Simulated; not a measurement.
# I2K2H2, a composed functional: a self-consistent calculation at fixed positions

Program: an electronic-structure code (development build), plane waves with its own PAW datasets. The cell is a known structure type with other elements put in, at an estimated volume. It was generated, and needn't be a real material.

## Input

Lengths are in Å, energies in eV and positions fractional. Keys for the starting density, mixing and convergence are left out.

```yaml
crystal:
  lattice:
    - [4.709314, 0.0, 0.0]
    - [0.0, 4.709314, 0.0]
    - [0.0, 0.0, 7.74101]
  atoms:
    - { symbol: I, position: [0.25, 0.25, 0.6578] }
    - { symbol: I, position: [0.75, 0.75, 0.3422] }
    - { symbol: K, position: [0.25, 0.25, 0.1767] }
    - { symbol: K, position: [0.75, 0.75, 0.8233] }
    - { symbol: H, position: [0.75, 0.25, 0.0] }
    - { symbol: H, position: [0.25, 0.75, 0.0] }
kpoints:
  mp_grid: { grid: [4, 4, 3], shift: [0.5, 0.5, 0.0] }
magnetization:
  spin_polarized: false
scf:
  occupations: { method: fermi_dirac }
  lower_state_search: "off"
hamiltonian:
  pseudopotentials: { kind: paw }
  xc: { exchange: r2scan, correlation: pbesol }
basis:
  ecutwfc: 500
```

## Result

- Free energy: -18200.5567 eV per cell, -3033.4261 eV per atom (its zero depends on the PAW datasets)
- Energy extrapolated to zero smearing: -18200.4509 eV per cell
- Valence electrons: 54
- k-points at the start of the run: 6
- Spin: not polarised

Electrons near each atom are the smooth valence density's integral over a sphere (radii in Å: I 1.40, K 1.40, H 0.66). The spheres may overlap, only waves up to 11 Å⁻¹ are summed, and the values aren't ionic charges.

| Atom | Electrons |
|---|---|
| I 1 | 15.02 |
| I 2 | 15.02 |
| K 3 | 7.83 |
| K 4 | 7.83 |
| H 5 | 0.53 |
| H 6 | 0.53 |

Long-wave Fourier components of the smooth valence density, as its integral over the cell times exp(-iG·r), in electrons:

| h k l | d, Å | Re | Im |
|---|---|---|---|
| 0 0 1 | 7.741 | -7.99 | 0.00 |
| 0 1 1 | 4.023 | 9.71 | 0.00 |
| 0 1 -1 | 4.023 | -9.71 | 0.00 |
| 1 0 1 | 4.023 | 9.71 | 0.00 |
| 1 0 -1 | 4.023 | -9.71 | 0.00 |
| 0 0 2 | 3.870 | -15.5 | 0.00 |
| 1 1 0 | 3.330 | -31.4 | 0.00 |
| 1 -1 0 | 3.330 | 31.4 | 0.00 |
| 1 1 1 | 3.059 | 8.04 | 0.00 |
| 1 1 -1 | 3.059 | 8.04 | 0.00 |
| 1 -1 1 | 3.059 | -8.04 | 0.00 |
| 1 -1 -1 | 3.059 | -8.04 | 0.00 |
| 0 1 2 | 2.990 | -26.5 | 0.00 |
| 0 1 -2 | 2.990 | 26.5 | 0.00 |

This state isn't known to be the ground state.
